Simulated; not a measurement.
# O8P2In2, PBE: a self-consistent calculation at fixed positions

Program: an electronic-structure code (development build), plane waves with its own PAW datasets. The cell is strained, with displaced atoms. It was generated, and needn't be a real material.

## Input

Lengths are in Å, energies in eV and positions fractional. Keys for the starting density, mixing and convergence are left out.

```yaml
crystal:
  lattice:
    - [2.682802, 4.015232, 0.00143]
    - [2.589926, -3.952439, -0.017262]
    - [0.020184, -0.016112, -6.688133]
  atoms:
    - { symbol: O, position: [0.705938, 0.743391, 0.754382] }
    - { symbol: O, position: [0.275276, 0.211918, 0.254145] }
    - { symbol: O, position: [0.758183, 0.700411, 0.255451] }
    - { symbol: O, position: [0.22104, 0.279473, 0.735898] }
    - { symbol: P, position: [0.341613, 0.626607, 0.741866] }
    - { symbol: P, position: [0.645818, 0.364312, 0.242039] }
    - { symbol: In, position: [0.993098, 0.000774, 0.003735] }
    - { symbol: In, position: [0.020774, 0.024043, 0.490625] }
    - { symbol: O, position: [0.271498, 0.772992, 0.948583] }
    - { symbol: O, position: [0.765126, 0.256074, 0.42719] }
    - { symbol: O, position: [0.747054, 0.238109, 0.044852] }
    - { symbol: O, position: [0.226028, 0.780544, 0.554368] }
kpoints:
  mp_grid: { grid: [4, 4, 3], shift: [0.0, 0.0, 0.5] }
magnetization:
  spin_polarized: false
scf:
  occupations: { method: fermi_dirac, width: 0.0889 }
  lower_state_search: "off"
hamiltonian:
  pseudopotentials: { kind: paw }
  xc: pbe
basis:
  ecutwfc: 420
```

## Result

- Free energy: -17247.7222 eV per cell, -1437.3102 eV per atom (its zero depends on the PAW datasets)
- Energy extrapolated to zero smearing: -17247.7222 eV per cell
- Valence electrons: 84
- k-points at the start of the run: 26
- Spin: not polarised

Electrons near each atom are the smooth valence density's integral over a sphere (radii in Å: O 0.95, P 1.39, In 1.40). The spheres may overlap, only waves up to 11 Å⁻¹ are summed, and the values aren't ionic charges.

| Atom | Electrons |
|---|---|
| O 1 | 5.82 |
| O 2 | 5.90 |
| O 3 | 6.01 |
| O 4 | 5.98 |
| P 5 | 8.47 |
| P 6 | 9.37 |
| In 7 | 11.77 |
| In 8 | 12.25 |
| O 9 | 5.80 |
| O 10 | 5.96 |
| O 11 | 5.89 |
| O 12 | 5.91 |

Long-wave Fourier components of the smooth valence density, as the integral over the cell of the density times exp(-iG·r), in electrons:

| h k l | d, Å | Re | Im |
|---|---|---|---|
| 0 0 1 | 6.688 | -0.28 | -1.31 |
| 1 0 0 | 4.445 | 15.4 | -0.86 |
| 0 1 0 | 4.349 | 15.7 | -1.68 |
| 1 -1 0 | 3.983 | 15.8 | -1.39 |
| 1 0 1 | 3.706 | 8.53 | 1.81 |
| 1 0 -1 | 3.698 | -12.4 | 3.17 |
| 0 1 1 | 3.659 | -9.72 | 0.39 |
| 0 1 -1 | 3.633 | 10.7 | 2.43 |
| 1 -1 -1 | 3.429 | 8.19 | 1.63 |
| 1 -1 1 | 3.415 | -10.4 | 1.50 |
| 0 0 2 | 3.344 | 7.95 | 1.33 |
| 1 0 2 | 2.675 | 13.8 | -1.02 |
| 1 0 -2 | 2.669 | 17.9 | -0.95 |
| 0 1 2 | 2.661 | 17.7 | -0.35 |

This state isn't known to be the ground state.
